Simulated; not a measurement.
# Ta5As4, r2SCAN: a self-consistent calculation at fixed positions

Program: an electronic-structure code (development build), plane waves with its own PAW datasets. The cell is a slab in vacuum. It was generated, and needn't be a real material.

## Input

Lengths are in Å, energies in eV and positions fractional. Keys for the starting density, mixing and convergence are left out.

```yaml
crystal:
  lattice:
    - [7.198022, 0.0, 0.0]
    - [0.857288, -3.302078, 0.0]
    - [0.0, 0.0, 22.81785708]
  atoms:
    - { symbol: Ta, position: [0.030749, 0.954383, 0.39152712] }
    - { symbol: As, position: [0.780436, 0.922964, 0.48886059] }
    - { symbol: As, position: [0.672545, 0.554347, 0.62748474] }
    - { symbol: As, position: [0.23606, 0.296359, 0.5930829] }
    - { symbol: As, position: [0.322002, 0.706093, 0.47123561] }
    - { symbol: Ta, position: [0.954168, 0.93222, 0.59982466] }
    - { symbol: Ta, position: [0.34317, 0.225102, 0.37251526] }
    - { symbol: Ta, position: [0.055137, 0.413513, 0.48763678] }
    - { symbol: Ta, position: [0.688033, 0.570994, 0.41863405] }
kpoints:
  mp_grid: { grid: [3, 5, 1], shift: [0.0, 0.5, 0.0] }
magnetization:
  spin_polarized: false
scf:
  occupations: { method: fermi_dirac }
  lower_state_search: "off"
hamiltonian:
  pseudopotentials: { kind: paw }
  xc: r2scan
efield:
  axis: 3
  dipole_correction: true
basis:
  ecutwfc: 500
```

## Result

- Free energy: -69173.8991 eV per cell, -7685.9888 eV per atom (its zero depends on the PAW datasets)
- Energy extrapolated to zero smearing: -69173.7676 eV per cell
- Valence electrons: 125
- k-points at the start of the run: 8
- Spin: not polarised

Electrons near each atom are the smooth valence density's integral over a sphere (radii in Å: Ta 1.40, As 1.40). The spheres may overlap, only waves up to 11 Å⁻¹ are summed, and the values aren't ionic charges.

| Atom | Electrons |
|---|---|
| Ta 1 | 11.27 |
| As 2 | 14.86 |
| As 3 | 13.85 |
| As 4 | 14.07 |
| As 5 | 14.37 |
| Ta 6 | 11.05 |
| Ta 7 | 11.01 |
| Ta 8 | 11.63 |
| Ta 9 | 11.34 |

Long-wave Fourier components of the smooth valence density, as its integral over the cell times exp(-iG·r), in electrons:

| h k l | d, Å | Re | Im |
|---|---|---|---|
| 0 0 1 | 22.818 | -105 | -1.83 |
| 0 0 2 | 11.409 | 57.7 | 4.35 |
| 0 0 3 | 7.606 | -7.13 | -8.29 |
| 1 0 0 | 6.967 | 13.3 | -2.13 |
| 1 0 1 | 6.663 | -20.3 | 3.85 |
| 1 0 -1 | 6.663 | -5.35 | 0.16 |
| 1 0 2 | 5.946 | 18.9 | -5.17 |
| 1 0 -2 | 5.946 | 3.25 | 2.13 |
| 0 0 4 | 5.705 | -23.2 | 13.8 |
| 1 0 3 | 5.138 | -7.61 | 5.59 |
| 1 0 -3 | 5.138 | -7.59 | -4.70 |
| 0 0 5 | 4.564 | 24.9 | -19.9 |
| 1 0 4 | 4.414 | -7.45 | -4.40 |
| 1 0 -4 | 4.414 | 13.1 | 7.11 |

This state isn't known to be the ground state.
